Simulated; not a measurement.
# F6Br2, r2SCAN: a self-consistent calculation at fixed positions

Program: an electronic-structure code (development build), plane waves with its own PAW datasets. The cell is a slab in vacuum. It was generated, and needn't be a real material.

## Input

Lengths are in Å, energies in eV and positions fractional. Keys for the starting density, mixing and convergence are left out.

```yaml
crystal:
  lattice:
    - [7.221238, 0.0, 0.0]
    - [-0.335112, -6.490095, 0.0]
    - [0.0, 0.0, 17.25599601]
  atoms:
    - { symbol: F, position: [0.87787, 0.033781, 0.4925824] }
    - { symbol: F, position: [0.63531, 0.544575, 0.49715807] }
    - { symbol: F, position: [0.296388, 0.798473, 0.49930033] }
    - { symbol: F, position: [0.166699, 0.285559, 0.50655652] }
    - { symbol: F, position: [0.983739, 0.705501, 0.49832033] }
    - { symbol: F, position: [0.525826, 0.206328, 0.49751872] }
    - { symbol: Br, position: [0.093889, 0.939751, 0.5074176] }
    - { symbol: Br, position: [0.407526, 0.414142, 0.50169358] }
kpoints:
  mp_grid: { grid: [3, 3, 1], shift: [0.5, 0.0, 0.0] }
magnetization:
  spin_polarized: false
scf:
  occupations: { method: fermi_dirac }
  lower_state_search: "off"
hamiltonian:
  pseudopotentials: { kind: paw }
  xc: r2scan
efield:
  axis: 3
  dipole_correction: true
basis:
  ecutwfc: 500
```

## Result

- Free energy: -10432.7235 eV per cell, -1304.0904 eV per atom (its zero depends on the PAW datasets)
- Energy extrapolated to zero smearing: -10432.7235 eV per cell
- Valence electrons: 56
- k-points at the start of the run: 5
- Spin: not polarised

Electrons near each atom are the smooth valence density's integral over a sphere (radii in Å: F 0.96, Br 1.40). The spheres may overlap, only waves up to 11 Å⁻¹ are summed, and the values aren't ionic charges.

| Atom | Electrons |
|---|---|
| F 1 | 6.78 |
| F 2 | 6.70 |
| F 3 | 6.78 |
| F 4 | 6.71 |
| F 5 | 6.77 |
| F 6 | 6.79 |
| Br 7 | 7.68 |
| Br 8 | 7.29 |

Long-wave Fourier components of the smooth valence density, as its integral over the cell times exp(-iG·r), in electrons:

| h k l | d, Å | Re | Im |
|---|---|---|---|
| 0 0 1 | 17.256 | -55.2 | -0.02 |
| 0 0 2 | 8.628 | 52.9 | 0.08 |
| 1 0 0 | 7.212 | 1.95 | -6.93 |
| 1 0 1 | 6.654 | -1.21 | 6.94 |
| 1 0 -1 | 6.654 | -2.64 | 6.56 |
| 0 1 0 | 6.490 | 0.98 | -0.39 |
| 0 1 1 | 6.075 | -0.79 | 0.27 |
| 0 1 -1 | 6.075 | -1.13 | 0.47 |
| 0 0 3 | 5.752 | -49.4 | -0.21 |
| 1 0 2 | 5.533 | 0.47 | -6.57 |
| 1 0 -2 | 5.533 | 3.20 | -5.87 |
| 0 1 2 | 5.187 | 0.55 | -0.09 |
| 0 1 -2 | 5.187 | 1.23 | -0.53 |
| 1 -1 0 | 4.953 | 10.7 | -9.39 |

This state isn't known to be the ground state.
